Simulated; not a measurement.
# Cs2NaVCl6, PBE with spin-orbit coupling: a self-consistent calculation at fixed positions

Program: an electronic-structure code (development build), plane waves with its own PAW datasets. The cell is strained, with displaced atoms. It was generated, and needn't be a real material.

## Input

Lengths are in Å, energies in eV and positions fractional. Keys for the starting density, mixing and convergence are left out.

```yaml
crystal:
  lattice:
    - [-0.002596, 4.833224, 5.077897]
    - [5.012071, -0.026135, 5.101436]
    - [5.124153, 4.968845, -0.138216]
  atoms:
    - { symbol: Cs, position: [0.251963, 0.247044, 0.249169] }
    - { symbol: Cs, position: [0.743549, 0.750103, 0.756011] }
    - { symbol: Na, position: [0.506555, 0.49599, 0.495986] }
    - { symbol: V, position: [0.998613, 0.001475, 0.996574] }
    - { symbol: Cl, position: [0.229729, 0.771219, 0.774895] }
    - { symbol: Cl, position: [0.775293, 0.229788, 0.769116] }
    - { symbol: Cl, position: [0.768112, 0.222319, 0.233417] }
    - { symbol: Cl, position: [0.231513, 0.758471, 0.235139] }
    - { symbol: Cl, position: [0.764802, 0.775718, 0.225346] }
    - { symbol: Cl, position: [0.230824, 0.229608, 0.773378] }
kpoints:
  mp_grid: { grid: [3, 3, 3], shift: [0.5, 0.5, 0.0] }
magnetization:
  noncollinear: true
  spin_orbit: true
scf:
  occupations: { method: fermi_dirac }
hamiltonian:
  pseudopotentials: { kind: paw_fr }
  xc: pbe
basis:
  ecutwfc: 420
```

## Result

- Free energy: -22241.9981 eV per cell, -2224.1998 eV per atom (its zero depends on the PAW datasets)
- Energy extrapolated to zero smearing: -22241.8231 eV per cell
- Valence electrons: 82
- k-points at the start of the run: 14
- Spin: spinor wavefunctions, with every site's spin moment under 0.01 μB

Electrons near each atom are the smooth valence density's integral over a sphere (radii in Å: Cs 1.40, Na 1.40, V 1.40, Cl 1.28). The spheres may overlap, only waves up to 11 Å⁻¹ are summed, and the values aren't ionic charges.

| Atom | Electrons |
|---|---|
| Cs 1 | 6.70 |
| Cs 2 | 6.70 |
| Na 3 | 8.30 |
| V 4 | 12.46 |
| Cl 5 | 6.29 |
| Cl 6 | 6.32 |
| Cl 7 | 6.28 |
| Cl 8 | 6.29 |
| Cl 9 | 6.27 |
| Cl 10 | 6.27 |

Long-wave Fourier components of the smooth valence density, as the integral over the cell of the density times exp(-iG·r), in electrons:

| h k l | d, Å | Re | Im |
|---|---|---|---|
| 0 0 1 | 5.973 | 8.13 | -0.05 |
| 0 1 0 | 5.800 | 7.88 | -0.24 |
| 1 1 1 | 5.762 | 8.01 | 0.14 |
| 1 0 0 | 5.760 | 7.11 | 0.39 |
| 1 1 0 | 5.156 | 18.2 | 0.11 |
| 0 1 1 | 5.068 | 18.3 | 0.80 |
| 1 0 1 | 4.911 | 18.1 | 0.59 |
| 1 0 -1 | 3.654 | 16.3 | -0.79 |
| 0 1 -1 | 3.614 | 16.2 | 0.06 |
| 1 2 1 | 3.575 | 16.2 | 0.78 |
| 1 1 2 | 3.565 | 16.2 | 0.93 |
| 2 1 1 | 3.501 | 15.9 | 0.32 |
| 1 -1 0 | 3.490 | 15.9 | 0.59 |
| 1 1 -1 | 3.144 | -0.25 | 0.15 |

A later search on this cell and these settings reached a state 70 meV per atom lower, so the state above isn't the ground state.
